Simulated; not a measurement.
# N2CaC, LDA: a self-consistent calculation at fixed positions

Program: an electronic-structure code (development build), plane waves with its own PAW datasets. The cell is strained, with displaced atoms. It was generated, and needn't be a real material.

## Input

Lengths are in Å, energies in eV and positions fractional. Keys for the starting density, mixing and convergence are left out.

```yaml
crystal:
  lattice:
    - [1.315638, -3.716551, 0.00033]
    - [-0.060372, 2.081754, -3.223987]
    - [4.048667, 3.614579, 0.040039]
  atoms:
    - { symbol: "N", position: [0.433982, 0.58223, 0.27161] }
    - { symbol: "N", position: [0.583779, 0.425767, 0.73281] }
    - { symbol: Ca, position: [0.987736, 0.98886, 0.006268] }
    - { symbol: C, position: [0.492306, 0.493111, 0.494288] }
kpoints:
  mp_grid: { grid: [6, 6, 4], shift: [0.5, 0.5, 0.0] }
magnetization:
  spin_polarized: false
scf:
  occupations: { method: fermi_dirac }
  lower_state_search: "off"
hamiltonian:
  pseudopotentials: { kind: paw }
  xc: lda
basis:
  ecutwfc: 420
```

## Result

- Free energy: -2765.6309 eV per cell, -691.4077 eV per atom (its zero depends on the PAW datasets)
- Energy extrapolated to zero smearing: -2765.6309 eV per cell
- Valence electrons: 24
- k-points at the start of the run: 72
- Spin: not polarised

Electrons near each atom are the smooth valence density's integral over a sphere (radii in Å: N 1.02, Ca 1.40, C 1.06). The spheres may overlap, only waves up to 11 Å⁻¹ are summed, and the values aren't ionic charges.

| Atom | Electrons |
|---|---|
| N 1 | 5.60 |
| N 2 | 5.42 |
| Ca 3 | 8.38 |
| C 4 | 5.93 |

Long-wave Fourier components of the smooth valence density, as the integral over the cell of the density times exp(-iG·r), in electrons:

| h k l | d, Å | Re | Im |
|---|---|---|---|
| 0 0 1 | 4.935 | 3.53 | -0.34 |
| 1 -1 -1 | 3.299 | -3.03 | 0.48 |
| 1 0 0 | 3.268 | -3.06 | 0.72 |
| 0 1 0 | 3.229 | -2.97 | 0.50 |
| 1 0 -1 | 3.107 | 12.0 | 0.51 |
| 1 -1 0 | 3.082 | 12.0 | -0.06 |
| 0 1 1 | 2.967 | 11.7 | 0.19 |
| 0 1 -1 | 2.497 | 4.33 | 0.52 |
| 1 -1 -2 | 2.495 | 4.33 | 0.27 |
| 0 0 2 | 2.467 | 0.70 | -0.08 |
| 1 0 1 | 2.456 | 4.37 | 0.48 |
| 1 0 -2 | 2.260 | 6.65 | 0.64 |
| 1 -1 1 | 2.232 | 6.53 | -0.42 |
| 0 1 2 | 2.165 | 6.24 | -0.43 |

This state isn't known to be the ground state.
